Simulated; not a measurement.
# NdSe, PBE +U: a self-consistent calculation at fixed positions

Program: an electronic-structure code (development build), plane waves with its own PAW datasets. The cell is a known structure type with other elements put in, at an estimated volume. It was generated, and needn't be a real material.

## Input

Lengths are in Å, energies in eV and positions fractional. Keys for the starting density, mixing and convergence are left out.

```yaml
crystal:
  lattice:
    - [0.0, 3.06136625, 3.06136625]
    - [3.06136625, 0.0, 3.06136625]
    - [3.06136625, 3.06136625, 0.0]
  atoms:
    - { symbol: Nd, position: [0.0, 0.0, 0.0], spin: 4.0 }
    - { symbol: Se, position: [0.5, 0.5, 0.5] }
kpoints:
  mp_grid: { grid: [5, 5, 5], shift: [0.0, 0.0, 0.0] }
magnetization:
  spin_polarized: true
scf:
  occupations: { method: fermi_dirac }
hamiltonian:
  pseudopotentials: { kind: paw }
  xc: pbe
  hubbard:
    projectors: all-electron-ortho-atomic
    sites: [{ species: Nd, l: f, u_eff: 6.29 }]
basis:
  ecutwfc: 420
```

## Result

- Free energy: -12803.1320 eV per cell, -6401.5660 eV per atom (its zero depends on the PAW datasets)
- Energy extrapolated to zero smearing: -12803.1203 eV per cell
- Valence electrons: 30
- k-points at the start of the run: 63 (the crystal's symmetry wasn't imposed)
- Spin: collinear
- Total spin moment of the cell: about 4.0 μB

Electrons near each atom are the smooth valence density's integral over a sphere (radii in Å: Nd 1.40, Se 1.40). The spheres may overlap, only waves up to 11 Å⁻¹ are summed, and the values aren't ionic charges. The spin moments are the program's own, from other spheres that don't overlap.

| Atom | Electrons | Spin moment, μB |
|---|---|---|
| Nd 1 | 11.67 | 3.78 |
| Se 2 | 15.11 | -0.05 |

Eigenvalues of the Hubbard occupation matrices (spin up; spin down):

- Nd 1 4f: 0.00 0.00 0.00 0.91 0.98 0.98 0.98; 0.00 0.00 0.00 0.00 0.00 0.00 0.00

Long-wave Fourier components of the smooth valence density, as its integral over the cell times exp(-iG·r), in electrons:

| h k l | d, Å | Re | Im |
|---|---|---|---|
| 0 0 1 | 3.535 | -4.03 | 0.00 |
| 0 1 0 | 3.535 | -4.04 | 0.00 |
| 1 0 0 | 3.535 | -4.03 | 0.00 |
| 1 1 1 | 3.535 | -4.03 | 0.00 |
| 0 1 1 | 3.061 | 18.0 | 0.00 |
| 1 0 1 | 3.061 | 18.0 | 0.00 |
| 1 1 0 | 3.061 | 18.0 | 0.00 |
| 0 1 -1 | 2.165 | 12.4 | 0.00 |
| 1 0 -1 | 2.165 | 12.4 | 0.00 |
| 1 1 2 | 2.165 | 12.4 | 0.00 |
| 1 2 1 | 2.165 | 12.4 | 0.00 |
| 1 -1 0 | 2.165 | 12.4 | 0.00 |
| 2 1 1 | 2.165 | 12.4 | 0.00 |
| 0 1 2 | 1.846 | -4.37 | 0.00 |

This state isn't known to be the ground state. An open f shell has many self-consistent states, and a run often ends in a higher one.
